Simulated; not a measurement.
# Mg2C2O6, a composed functional: a self-consistent calculation at fixed positions

Program: an electronic-structure code (development build), plane waves with its own PAW datasets. The cell is a slab in vacuum. It was generated, and needn't be a real material.

## Input

Lengths are in Å, energies in eV and positions fractional. Keys for the starting density, mixing and convergence are left out.

```yaml
crystal:
  lattice:
    - [4.626647, 0.0, 0.0]
    - [2.332561, 5.098111, 0.0]
    - [0.0, 0.0, 19.95609307]
  atoms:
    - { symbol: Mg, position: [0.960695, 0.961042, 0.42815877] }
    - { symbol: Mg, position: [0.246344, 0.358944, 0.52340203] }
    - { symbol: C, position: [0.583924, 0.675725, 0.47327885] }
    - { symbol: C, position: [0.9118, 0.066359, 0.56860218] }
    - { symbol: O, position: [0.505005, 0.612994, 0.52582351] }
    - { symbol: O, position: [0.873821, 0.670663, 0.47895379] }
    - { symbol: O, position: [0.40798, 0.725808, 0.42593508] }
    - { symbol: O, position: [0.00647, 0.131171, 0.5200709] }
    - { symbol: O, position: [0.600721, 0.071451, 0.57406493] }
    - { symbol: O, position: [0.452292, 0.220443, 0.4297819] }
kpoints:
  mp_grid: { grid: [4, 4, 1], shift: [0.5, 0.0, 0.0] }
magnetization:
  spin_polarized: false
scf:
  occupations: { method: fermi_dirac }
  lower_state_search: "off"
hamiltonian:
  pseudopotentials: { kind: paw }
  xc: { exchange: r2scan, correlation: pbe }
efield:
  axis: 3
  dipole_correction: true
basis:
  ecutwfc: 500
```

## Result

- Free energy: -7763.7541 eV per cell, -776.3754 eV per atom (its zero depends on the PAW datasets)
- Energy extrapolated to zero smearing: -7763.6478 eV per cell
- Valence electrons: 64
- k-points at the start of the run: 8
- Spin: not polarised

Electrons near each atom are the smooth valence density's integral over a sphere (radii in Å: Mg 1.40, C 1.06, O 0.95). The spheres may overlap, only waves up to 11 Å⁻¹ are summed, and the values aren't ionic charges.

| Atom | Electrons |
|---|---|
| Mg 1 | 9.19 |
| Mg 2 | 9.37 |
| C 3 | 6.49 |
| C 4 | 4.95 |
| O 5 | 6.13 |
| O 6 | 5.99 |
| O 7 | 6.15 |
| O 8 | 6.13 |
| O 9 | 5.71 |
| O 10 | 5.48 |

Long-wave Fourier components of the smooth valence density, as its integral over the cell times exp(-iG·r), in electrons:

| h k l | d, Å | Re | Im |
|---|---|---|---|
| 0 0 1 | 19.956 | -59.9 | -3.48 |
| 0 0 2 | 9.978 | 48.6 | 5.89 |
| 0 0 3 | 6.652 | -32.9 | -6.44 |
| 0 1 0 | 5.098 | 6.18 | -0.88 |
| 0 0 4 | 4.989 | 16.6 | 4.85 |
| 0 1 1 | 4.939 | -0.25 | 0.33 |
| 0 1 -1 | 4.939 | -9.09 | 1.26 |
| 0 1 2 | 4.540 | -7.47 | 0.46 |
| 0 1 -2 | 4.540 | 8.65 | -1.63 |
| 1 1 0 | 4.219 | 3.94 | 5.76 |
| 1 0 0 | 4.207 | -2.62 | -0.91 |
| 1 1 1 | 4.128 | -3.34 | -7.44 |
| 1 1 -1 | 4.128 | -2.95 | -2.30 |
| 1 0 1 | 4.117 | 0.73 | 0.78 |

This state isn't known to be the ground state.
